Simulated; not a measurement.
# NbN6Ba2Tb, revPBE +U: a self-consistent calculation at fixed positions

Program: an electronic-structure code (development build), plane waves with its own PAW datasets. The cell is a known structure type with other elements put in, at an estimated volume. It was generated, and needn't be a real material.

## Input

Lengths are in Å, energies in eV and positions fractional. Keys for the starting density, mixing and convergence are left out.

```yaml
crystal:
  lattice:
    - [0.0, 6.050735, 0.0]
    - [6.050735, 0.0, 0.0]
    - [3.025368, 3.025368, -4.287965]
  atoms:
    - { symbol: Nb, position: [0.5, 0.5, 0.0] }
    - { symbol: "N", position: [0.292, 0.242, 0.0] }
    - { symbol: "N", position: [0.242, 0.708, 0.0] }
    - { symbol: "N", position: [0.708, 0.758, 0.0] }
    - { symbol: "N", position: [0.758, 0.292, 0.0] }
    - { symbol: Ba, position: [0.75, 0.25, 0.5] }
    - { symbol: Ba, position: [0.25, 0.75, 0.5] }
    - { symbol: "N", position: [0.271, 0.271, 0.458] }
    - { symbol: "N", position: [0.729, 0.729, 0.542] }
    - { symbol: Tb, position: [0.0, 0.0, 0.0] }
kpoints:
  mp_grid: { grid: [4, 4, 4], shift: [0.0, 0.0, 0.0] }
magnetization:
  spin_polarized: false
scf:
  occupations: { method: fermi_dirac, width: 0.016 }
hamiltonian:
  pseudopotentials: { kind: paw }
  xc: revpbe
  hubbard:
    projectors: all-electron-ortho-atomic
    sites:
      - { species: Nb, l: d, u_eff: 3.28 }
      - { species: Tb, l: f, u_eff: 3.92 }
basis:
  ecutwfc: 420
```

## Result

- Free energy: -28722.5936 eV per cell, -2872.2594 eV per atom (its zero depends on the PAW datasets)
- Energy extrapolated to zero smearing: -28722.5876 eV per cell
- Valence electrons: 82
- k-points at the start of the run: 36 (the crystal's symmetry wasn't imposed)
- Spin: not polarised

Electrons near each atom are the smooth valence density's integral over a sphere (radii in Å: Nb 1.40, N 1.02, Ba 1.40, Tb 1.40). The spheres may overlap, only waves up to 11 Å⁻¹ are summed, and the values aren't ionic charges.

| Atom | Electrons |
|---|---|
| Nb 1 | 12.36 |
| N 2 | 4.72 |
| N 3 | 4.72 |
| N 4 | 4.72 |
| N 5 | 4.72 |
| Ba 6 | 7.40 |
| Ba 7 | 7.40 |
| N 8 | 4.73 |
| N 9 | 4.73 |
| Tb 10 | 17.10 |

Eigenvalues of the Hubbard occupation matrices (for one spin):

- Nb 1 4d: 0.30 0.31 0.31 0.41 0.42
- Tb 10 4f: 0.02 0.03 0.09 0.97 0.98 0.99 0.99

Long-wave Fourier components of the smooth valence density, as its integral over the cell times exp(-iG·r), in electrons:

| h k l | d, Å | Re | Im |
|---|---|---|---|
| 0 1 1 | 4.944 | 2.48 | 0.00 |
| 1 0 1 | 4.944 | 2.48 | 0.00 |
| 0 1 0 | 4.944 | 2.48 | 0.00 |
| 1 0 0 | 4.944 | 2.48 | 0.00 |
| 0 0 1 | 4.288 | 20.9 | 0.00 |
| 1 -1 0 | 4.279 | 20.3 | 0.00 |
| 1 1 1 | 4.279 | 20.3 | 0.00 |
| 1 1 2 | 3.029 | 18.6 | 0.00 |
| 1 -1 1 | 3.029 | 18.5 | 0.00 |
| 1 -1 -1 | 3.029 | 18.5 | 0.00 |
| 1 1 0 | 3.029 | 18.6 | 0.00 |
| 0 2 1 | 3.025 | 19.5 | 0.00 |
| 2 0 1 | 3.025 | 19.4 | 0.00 |
| 0 1 2 | 2.585 | 5.66 | 0.00 |

This state isn't known to be the ground state.
